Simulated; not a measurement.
# NaCrS2, PBE0: a self-consistent calculation at fixed positions

Program: an electronic-structure code (development build), plane waves with its own PAW datasets. The cell is strained, with displaced atoms. It was generated, and needn't be a real material.

## Input

Lengths are in Å, energies in eV and positions fractional. Keys for the starting density, mixing and convergence are left out.

```yaml
crystal:
  lattice:
    - [1.905466, 3.136755, -0.006204]
    - [-1.773943, 3.06082, -0.002208]
    - [-0.051147, -2.074733, 6.58117]
  atoms:
    - { symbol: Na, position: [0.501488, 0.501441, 0.482621] }
    - { symbol: Cr, position: [0.035252, 0.055906, 0.037064], spin: 3.0 }
    - { symbol: S, position: [0.187705, 0.316575, 0.780525] }
    - { symbol: S, position: [0.691507, 0.742989, 0.202668] }
kpoints:
  mp_grid: { grid: [6, 6, 3], shift: [0, 0, 0] }
magnetization:
  spin_polarized: true
scf:
  occupations: { method: fermi_dirac }
hamiltonian:
  pseudopotentials: { kind: paw }
  xc: pbe0
basis:
  ecutwfc: 420
```

## Result

- Free energy: -6672.8523 eV per cell, -1668.2131 eV per atom (its zero depends on the PAW datasets)
- Energy extrapolated to zero smearing: -6672.8523 eV per cell
- Valence electrons: 35
- k-points at the start of the run: 56
- Spin: collinear
- Total spin moment of the cell: about 3.0 μB

Electrons near each atom are the smooth valence density's integral over a sphere (radii in Å: Na 1.40, Cr 1.40, S 1.32). The spheres may overlap, only waves up to 11 Å⁻¹ are summed, and the values aren't ionic charges. The spin moments are the program's own, from other spheres that don't overlap.

| Atom | Electrons | Spin moment, μB |
|---|---|---|
| Na 1 | 8.33 | 0.00 |
| Cr 2 | 13.20 | 2.79 |
| S 3 | 5.29 | -0.14 |
| S 4 | 5.58 | -0.06 |

Long-wave Fourier components of the smooth valence density, as the integral over the cell of the density times exp(-iG·r), in electrons:

| h k l | d, Å | Re | Im |
|---|---|---|---|
| 0 0 1 | 6.578 | 6.57 | -3.57 |
| 0 0 2 | 3.289 | 10.0 | -3.48 |
| 1 0 0 | 3.178 | 2.61 | -1.96 |
| 0 1 0 | 3.068 | 0.88 | -2.90 |
| 1 0 -1 | 3.065 | 11.0 | -2.47 |
| 1 1 -1 | 3.061 | 2.05 | -2.32 |
| 0 1 -1 | 2.962 | 10.7 | -0.63 |
| 1 1 0 | 2.952 | 9.34 | -6.14 |
| 1 0 1 | 2.693 | 17.8 | -1.47 |
| 0 1 1 | 2.629 | 16.9 | -4.52 |
| 1 1 -2 | 2.626 | 18.4 | -2.05 |
| 1 0 -2 | 2.500 | 0.31 | 2.82 |
| 0 1 -2 | 2.440 | 1.23 | 2.50 |
| 1 1 1 | 2.433 | -2.01 | -6.69 |

This state isn't known to be the ground state. A hybrid can settle in a wrong state on a partly filled d or f shell, so these values are doubtful.
